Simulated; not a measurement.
# Al6KBeCs2, PBE: a self-consistent calculation at fixed positions

Program: an electronic-structure code (development build), plane waves with its own PAW datasets. The cell is a crystal's, with a point defect. It was generated, and needn't be a real material.

## Input

Lengths are in Å, energies in eV and positions fractional. Keys for the starting density, mixing and convergence are left out.

```yaml
crystal:
  lattice:
    - [0.088652, 4.87071, 4.677293]
    - [4.887612, 0.038938, 4.727007]
    - [4.918635, 4.951447, 0.007914]
  atoms:
    - { symbol: Al, position: [0.00232, 0.002811, 0.998497] }
    - { symbol: K, position: [0.500809, 0.496399, 0.501982] }
    - { symbol: Al, position: [0.775246, 0.227833, 0.234056] }
    - { symbol: Al, position: [0.230691, 0.76716, 0.225692] }
    - { symbol: Be, position: [0.239231, 0.770536, 0.762864] }
    - { symbol: Al, position: [0.764167, 0.237255, 0.771321] }
    - { symbol: Al, position: [0.23682, 0.239405, 0.755678] }
    - { symbol: Al, position: [0.756583, 0.770302, 0.241622] }
    - { symbol: Cs, position: [0.246135, 0.244416, 0.255958] }
    - { symbol: Cs, position: [0.7436, 0.753655, 0.753303] }
kpoints:
  mp_grid: { grid: [4, 3, 3], shift: [0.5, 0.0, 0.5] }
magnetization:
  spin_polarized: false
scf:
  occupations: { method: gaussian, width: 0.1189 }
  lower_state_search: "off"
hamiltonian:
  pseudopotentials: { kind: paw }
  xc: pbe
basis:
  ecutwfc: 420
```

## Result

- Free energy: -16181.2919 eV per cell, -1618.1292 eV per atom (its zero depends on the PAW datasets)
- Energy extrapolated to zero smearing: -16181.2469 eV per cell
- Valence electrons: 47
- k-points at the start of the run: 18
- Spin: not polarised

Electrons near each atom are the smooth valence density's integral over a sphere (radii in Å: Al 1.40, K 1.40, Be 1.31, Cs 1.40). The spheres may overlap, only waves up to 11 Å⁻¹ are summed, and the values aren't ionic charges.

| Atom | Electrons |
|---|---|
| Al 1 | 3.09 |
| K 2 | 8.39 |
| Al 3 | 2.10 |
| Al 4 | 2.08 |
| Be 5 | 1.47 |
| Al 6 | 2.06 |
| Al 7 | 2.12 |
| Al 8 | 2.09 |
| Cs 9 | 6.78 |
| Cs 10 | 6.78 |

Long-wave Fourier components of the smooth valence density, as its integral over the cell times exp(-iG·r), in electrons:

| h k l | d, Å | Re | Im |
|---|---|---|---|
| 1 1 1 | 5.609 | -4.12 | -0.62 |
| 0 0 1 | 5.596 | -4.44 | -0.42 |
| 0 1 0 | 5.553 | -3.81 | -0.73 |
| 1 0 0 | 5.475 | -4.43 | 0.51 |
| 1 0 1 | 4.890 | 0.14 | -0.26 |
| 0 1 1 | 4.857 | 0.93 | 0.12 |
| 1 1 0 | 4.698 | 0.05 | -0.44 |
| 1 1 2 | 3.490 | 12.9 | -0.22 |
| 1 -1 0 | 3.405 | 12.5 | 0.18 |
| 0 1 -1 | 3.403 | 12.4 | 0.51 |
| 1 2 1 | 3.398 | 12.5 | 0.28 |
| 2 1 1 | 3.373 | 12.3 | 0.05 |
| 1 0 -1 | 3.356 | 12.4 | 0.57 |
| 1 0 2 | 2.960 | -4.52 | 0.11 |

This state isn't known to be the ground state.
